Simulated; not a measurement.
# Ni2Cr2O8, PBE +U: a self-consistent calculation at fixed positions

Program: an electronic-structure code (development build), plane waves with its own PAW datasets. The cell is a known structure type with other elements put in, at an estimated volume. It was generated, and needn't be a real material.

## Input

Lengths are in Å, energies in eV and positions fractional. Keys for the starting density, mixing and convergence are left out.

```yaml
crystal:
  lattice:
    - [4.55397584, 0.0, 0.0]
    - [0.0, 5.56209309, 0.0]
    - [-0.02576489, 0.0, 4.74583821]
  atoms:
    - { symbol: Ni, position: [0.0, 0.8119, 0.25] }
    - { symbol: Ni, position: [0.0, 0.1881, 0.75] }
    - { symbol: Cr, position: [0.5, 0.69182, 0.75] }
    - { symbol: Cr, position: [0.5, 0.30818, 0.25] }
    - { symbol: O, position: [0.2538, 0.6236, 0.4014] }
    - { symbol: O, position: [0.7462, 0.6236, 0.0986] }
    - { symbol: O, position: [0.7462, 0.3764, 0.5986] }
    - { symbol: O, position: [0.2538, 0.3764, 0.9014] }
    - { symbol: O, position: [0.7835, 0.895, 0.5603] }
    - { symbol: O, position: [0.2165, 0.895, 0.9397] }
    - { symbol: O, position: [0.2165, 0.105, 0.4397] }
    - { symbol: O, position: [0.7835, 0.105, 0.0603] }
kpoints:
  mp_grid: { grid: [4, 3, 4], shift: [0.5, 0.5, 0.0] }
magnetization:
  spin_polarized: true
scf:
  occupations: { method: fermi_dirac, width: 0.011 }
hamiltonian:
  pseudopotentials: { kind: paw }
  xc: pbe
  hubbard:
    projectors: all-electron-ortho-atomic
    sites: [{ species: Cr, l: d, u_eff: 5.85 }]
basis:
  ecutwfc: 420
```

## Result

- Free energy: -22957.7050 eV per cell, -1913.1421 eV per atom (its zero depends on the PAW datasets)
- Energy extrapolated to zero smearing: -22957.7038 eV per cell
- Valence electrons: 112
- k-points at the start of the run: 16
- Spin: collinear
- Total spin moment of the cell: about 4.0 μB

Electrons near each atom are the smooth valence density's integral over a sphere (radii in Å: Ni 1.38, Cr 1.40, O 0.95). The spheres may overlap, only waves up to 11 Å⁻¹ are summed, and the values aren't ionic charges. The spin moments are the program's own, from other spheres that don't overlap.

| Atom | Electrons | Spin moment, μB |
|---|---|---|
| Ni 1 | 19.33 | 0.00 |
| Ni 2 | 19.33 | 0.00 |
| Cr 3 | 13.58 | 2.51 |
| Cr 4 | 13.58 | 2.51 |
| O 5 | 5.66 | -0.30 |
| O 6 | 5.66 | -0.30 |
| O 7 | 5.66 | -0.30 |
| O 8 | 5.66 | -0.30 |
| O 9 | 5.61 | -0.21 |
| O 10 | 5.61 | -0.21 |
| O 11 | 5.61 | -0.21 |
| O 12 | 5.61 | -0.21 |

Long-wave Fourier components of the smooth valence density, as the integral over the cell of the density times exp(-iG·r), in electrons:

| h k l | d, Å | Re | Im |
|---|---|---|---|
| 0 1 0 | 5.562 | 5.38 | 0.00 |
| 1 0 0 | 4.554 | 12.3 | 0.00 |
| 0 1 1 | 3.610 | 11.1 | 0.00 |
| 0 1 -1 | 3.610 | -11.1 | 0.00 |
| 1 1 0 | 3.524 | 21.4 | 0.00 |
| 1 -1 0 | 3.524 | 21.4 | 0.00 |
| 1 1 -1 | 2.835 | -39.8 | 0.00 |
| 1 -1 -1 | 2.835 | 39.8 | 0.00 |
| 1 1 1 | 2.823 | 39.2 | 0.00 |
| 1 -1 1 | 2.823 | -39.2 | 0.00 |
| 0 2 0 | 2.781 | -26.9 | 0.00 |
| 0 2 1 | 2.399 | 13.1 | 0.00 |
| 0 2 -1 | 2.399 | -13.1 | 0.00 |
| 1 2 0 | 2.373 | -4.35 | 0.00 |

This state isn't known to be the ground state.
